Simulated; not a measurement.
# Pt4Sr, r2SCAN: a self-consistent calculation at fixed positions

Program: an electronic-structure code (development build), plane waves with its own PAW datasets. The cell is a crystal's, with a point defect. It was generated, and needn't be a real material.

## Input

Lengths are in Å, energies in eV and positions fractional. Keys for the starting density, mixing and convergence are left out.

```yaml
crystal:
  lattice:
    - [5.361625, 0.001986, -0.0137]
    - [-2.679093, 4.625875, 0.010397]
    - [-0.011078, 0.003312, 4.33528]
  atoms:
    - { symbol: Pt, position: [0.485776, 0.982906, 0.505987] }
    - { symbol: Pt, position: [0.009356, 0.530824, 0.464464] }
    - { symbol: Pt, position: [0.305441, 0.637768, 0.012623] }
    - { symbol: Pt, position: [0.660388, 0.345582, 0.978535] }
    - { symbol: Sr, position: [0.989625, 0.989243, 0.025185] }
kpoints:
  mp_grid: { grid: [4, 4, 4], shift: [0.0, 0.0, 0.0] }
magnetization:
  spin_polarized: false
scf:
  occupations: { method: tetrahedron }
  lower_state_search: "off"
hamiltonian:
  pseudopotentials: { kind: paw }
  xc: r2scan
basis:
  ecutwfc: 500
```

## Result

- Free energy: -53703.3316 eV per cell, -10740.6663 eV per atom (its zero depends on the PAW datasets)
- Valence electrons: 82
- k-points at the start of the run: 36
- Spin: not polarised

Electrons near each atom are the smooth valence density's integral over a sphere (radii in Å: Pt 1.40, Sr 1.40). The spheres may overlap, only waves up to 11 Å⁻¹ are summed, and the values aren't ionic charges.

| Atom | Electrons |
|---|---|
| Pt 1 | 17.04 |
| Pt 2 | 17.18 |
| Pt 3 | 17.11 |
| Pt 4 | 16.97 |
| Sr 5 | 8.10 |

Long-wave Fourier components of the smooth valence density, as its integral over the cell times exp(-iG·r), in electrons:

| h k l | d, Å | Re | Im |
|---|---|---|---|
| 1 0 0 | 4.641 | -5.86 | -3.05 |
| 1 -1 0 | 4.638 | -34.7 | -2.43 |
| 0 1 0 | 4.627 | -10.6 | 3.86 |
| 0 0 1 | 4.335 | 6.72 | -2.85 |
| 1 -1 -1 | 3.175 | 15.2 | -0.35 |
| 1 0 -1 | 3.174 | -2.52 | 5.13 |
| 0 1 1 | 3.166 | -6.82 | -1.87 |
| 1 0 1 | 3.162 | -6.95 | -3.36 |
| 0 1 -1 | 3.161 | -11.7 | -5.57 |
| 1 -1 1 | 3.159 | 18.9 | 1.90 |
| 2 -1 0 | 2.681 | 22.9 | 3.35 |
| 1 1 0 | 2.675 | 3.70 | 4.08 |
| 1 -2 0 | 2.673 | 22.2 | 4.09 |
| 2 0 0 | 2.320 | 9.40 | -1.24 |

This state isn't known to be the ground state.
